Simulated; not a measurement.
# Ni2HoSi2, PBE: a self-consistent calculation at fixed positions

Program: an electronic-structure code (development build), plane waves with its own PAW datasets. The cell matches entry 1537823 of the Crystallography Open Database, at 0.997 times its volume per atom.

## Input

Lengths are in Å, energies in eV and positions fractional. Keys for the starting density, mixing and convergence are left out.

```yaml
crystal:
  lattice:
    - [0.0, 3.933906, 0.0]
    - [3.933906, 0.0, 0.0]
    - [1.966953, 1.966953, -4.758547]
  atoms:
    - { symbol: Ni, position: [0.75, 0.25, 0.5] }
    - { symbol: Ni, position: [0.25, 0.75, 0.5] }
    - { symbol: Ho, position: [0.0, 0.0, 0.0] }
    - { symbol: Si, position: [0.39, 0.39, 0.22] }
    - { symbol: Si, position: [0.61, 0.61, 0.78] }
kpoints:
  mp_grid: { grid: [5, 5, 4], shift: [0.0, 0.0, 0.0] }
magnetization:
  spin_polarized: false
scf:
  occupations: { method: fermi_dirac }
  lower_state_search: "off"
hamiltonian:
  pseudopotentials: { kind: paw }
  xc: pbe
basis:
  ecutwfc: 420
```

## Result

- Free energy: -24271.4476 eV per cell, -4854.2895 eV per atom (its zero depends on the PAW datasets)
- Energy extrapolated to zero smearing: -24271.0857 eV per cell
- Valence electrons: 65
- k-points at the start of the run: 33
- Spin: not polarised

Electrons near each atom are the smooth valence density's integral over a sphere (radii in Å: Ni 1.38, Ho 1.40, Si 1.40). The spheres may overlap, only waves up to 11 Å⁻¹ are summed, and the values aren't ionic charges.

| Atom | Electrons |
|---|---|
| Ni 1 | 17.86 |
| Ni 2 | 17.86 |
| Ho 3 | 19.06 |
| Si 4 | 3.90 |
| Si 5 | 3.90 |

Long-wave Fourier components of the smooth valence density, as its integral over the cell times exp(-iG·r), in electrons:

| h k l | d, Å | Re | Im |
|---|---|---|---|
| 0 0 1 | 4.758 | -13.8 | 0.00 |
| 0 1 0 | 3.636 | 12.6 | 0.00 |
| 0 1 1 | 3.636 | 12.6 | 0.00 |
| 1 0 0 | 3.636 | 12.6 | 0.00 |
| 1 0 1 | 3.636 | 12.6 | 0.00 |
| 1 1 1 | 2.782 | -11.7 | 0.00 |
| 1 -1 0 | 2.782 | -11.7 | 0.00 |
| 0 1 2 | 2.470 | 12.1 | 0.00 |
| 0 1 -1 | 2.470 | 12.1 | 0.00 |
| 1 0 2 | 2.470 | 12.1 | 0.00 |
| 1 0 -1 | 2.470 | 12.1 | 0.00 |
| 1 1 0 | 2.401 | 35.5 | 0.00 |
| 1 1 2 | 2.401 | 35.5 | 0.00 |
| 1 -1 1 | 2.401 | 35.5 | 0.00 |

This state isn't known to be the ground state.
